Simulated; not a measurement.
# Sm2Te2, r2SCAN +U: a self-consistent calculation at fixed positions

Program: an electronic-structure code (development build), plane waves with its own PAW datasets. The cell is a known structure type with other elements put in, at an estimated volume. It was generated, and needn't be a real material.

## Input

Lengths are in Å, energies in eV and positions fractional. Keys for the starting density, mixing and convergence are left out.

```yaml
crystal:
  lattice:
    - [6.59798847, 3.29899424, 3.29899424]
    - [3.29899424, 6.59798847, 3.29899424]
    - [3.29899424, 3.29899424, 6.59798847]
  atoms:
    - { symbol: Sm, position: [0.0, 0.0, 0.0], spin: 6.0 }
    - { symbol: Sm, position: [0.5, 0.5, 0.5], spin: -6.0 }
    - { symbol: Te, position: [0.25, 0.25, 0.25] }
    - { symbol: Te, position: [0.75, 0.75, 0.75] }
kpoints:
  mp_grid: { grid: [5, 5, 5], shift: [0.5, 0.5, 0.5] }
magnetization:
  spin_polarized: true
scf:
  occupations: { method: fermi_dirac, width: 0.0433 }
hamiltonian:
  pseudopotentials: { kind: paw }
  xc: r2scan
  hubbard:
    projectors: all-electron-ortho-atomic
    sites: [{ species: Sm, l: f, u_eff: 6.26 }]
basis:
  ecutwfc: 500
```

## Result

- Free energy: -30513.3319 eV per cell, -7628.3330 eV per atom (its zero depends on the PAW datasets)
- Energy extrapolated to zero smearing: -30513.3319 eV per cell
- Valence electrons: 64
- k-points at the start of the run: 19
- Spin: collinear
- Total spin moment of the cell: about 0.0 μB

Electrons near each atom are the smooth valence density's integral over a sphere (radii in Å: Sm 1.40, Te 1.40). The spheres may overlap, only waves up to 11 Å⁻¹ are summed, and the values aren't ionic charges. The spin moments are the program's own, from other spheres that don't overlap.

| Atom | Electrons | Spin moment, μB |
|---|---|---|
| Sm 1 | 13.78 | 5.96 |
| Sm 2 | 13.78 | -5.96 |
| Te 3 | 14.26 | 0.00 |
| Te 4 | 14.26 | 0.00 |

Long-wave Fourier components of the smooth valence density, as its integral over the cell times exp(-iG·r), in electrons:

| h k l | d, Å | Re | Im |
|---|---|---|---|
| 2 2 2 | 3.809 | -1.37 | 0.00 |
| 0 1 1 | 3.809 | -1.37 | 0.00 |
| 1 0 1 | 3.809 | -1.37 | 0.00 |
| 1 1 0 | 3.809 | -1.37 | 0.00 |
| 1 2 1 | 3.299 | 39.7 | 0.00 |
| 1 1 2 | 3.299 | 39.7 | 0.00 |
| 2 1 1 | 3.299 | 39.7 | 0.00 |
| 2 3 3 | 2.333 | 27.8 | 0.00 |
| 3 2 3 | 2.333 | 27.8 | 0.00 |
| 3 3 2 | 2.333 | 27.8 | 0.00 |
| 1 0 -1 | 2.333 | 27.8 | 0.00 |
| 1 -1 0 | 2.333 | 27.8 | 0.00 |
| 0 1 -1 | 2.333 | 27.8 | 0.00 |
| 3 3 4 | 1.989 | -1.11 | 0.00 |

This state isn't known to be the ground state. An open f shell has many self-consistent states, and a run often ends in a higher one.
